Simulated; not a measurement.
# Co4Sb4Fe4, PBE: a self-consistent calculation at fixed positions

Program: an electronic-structure code (development build), plane waves with its own PAW datasets. The cell is a known structure type with other elements put in, then strained and with its atoms displaced. It was generated, and needn't be a real material.

## Input

Lengths are in Å, energies in eV and positions fractional. Keys for the starting density, mixing and convergence are left out.

```yaml
crystal:
  lattice:
    - [6.041117, 0.003287, 0.003228]
    - [0.003287, 6.114991, -0.034635]
    - [0.003228, -0.034635, 6.091882]
  atoms:
    - { symbol: Co, position: [0.02287, 0.98223, 0.055527] }
    - { symbol: Co, position: [0.477312, 0.018117, 0.507397] }
    - { symbol: Co, position: [0.534292, 0.433526, 0.051663] }
    - { symbol: Co, position: [0.065122, 0.534547, 0.484954] }
    - { symbol: Sb, position: [0.380691, 0.377275, 0.419359] }
    - { symbol: Sb, position: [0.148701, 0.624944, 0.856048] }
    - { symbol: Sb, position: [0.876256, 0.082028, 0.640782] }
    - { symbol: Sb, position: [0.530008, 0.898781, 0.167423] }
    - { symbol: Fe, position: [0.628526, 0.551646, 0.588733] }
    - { symbol: Fe, position: [0.920532, 0.322509, 0.120953] }
    - { symbol: Fe, position: [0.190916, 0.878588, 0.407521] }
    - { symbol: Fe, position: [0.370278, 0.162363, 0.932261] }
kpoints:
  mp_grid: { grid: [3, 3, 3], shift: [0.0, 0.5, 0.0] }
magnetization:
  spin_polarized: false
scf:
  occupations: { method: fermi_dirac }
  lower_state_search: "off"
hamiltonian:
  pseudopotentials: { kind: paw }
  xc: pbe
basis:
  ecutwfc: 420
```

## Result

- Free energy: -64350.8899 eV per cell, -5362.5742 eV per atom (its zero depends on the PAW datasets)
- Energy extrapolated to zero smearing: -64350.4647 eV per cell
- Valence electrons: 192
- k-points at the start of the run: 14
- Spin: not polarised

Electrons near each atom are the smooth valence density's integral over a sphere (radii in Å: Co 1.39, Sb 1.40, Fe 1.40). The spheres may overlap, only waves up to 11 Å⁻¹ are summed, and the values aren't ionic charges.

| Atom | Electrons |
|---|---|
| Co 1 | 16.65 |
| Co 2 | 17.41 |
| Co 3 | 16.78 |
| Co 4 | 17.03 |
| Sb 5 | 13.80 |
| Sb 6 | 13.09 |
| Sb 7 | 12.98 |
| Sb 8 | 13.34 |
| Fe 9 | 15.59 |
| Fe 10 | 15.38 |
| Fe 11 | 16.04 |
| Fe 12 | 15.81 |

Long-wave Fourier components of the smooth valence density, as its integral over the cell times exp(-iG·r), in electrons:

| h k l | d, Å | Re | Im |
|---|---|---|---|
| 0 1 0 | 6.115 | 2.67 | -12.4 |
| 0 0 1 | 6.092 | -7.50 | -12.8 |
| 1 0 0 | 6.041 | -8.20 | -21.7 |
| 0 1 -1 | 4.340 | 7.66 | -11.0 |
| 1 1 0 | 4.300 | 10.7 | 2.54 |
| 1 -1 0 | 4.295 | -7.69 | -16.5 |
| 1 0 1 | 4.292 | 1.31 | 7.26 |
| 0 1 1 | 4.291 | 4.31 | -23.9 |
| 1 0 -1 | 4.287 | 10.5 | 0.75 |
| 1 1 -1 | 3.525 | 28.8 | -3.58 |
| 1 -1 1 | 3.525 | 20.3 | 2.21 |
| 1 1 1 | 3.501 | 1.41 | -5.55 |
| 1 -1 -1 | 3.496 | 18.4 | -7.30 |
| 0 2 0 | 3.057 | 50.0 | 8.32 |

This state isn't known to be the ground state.
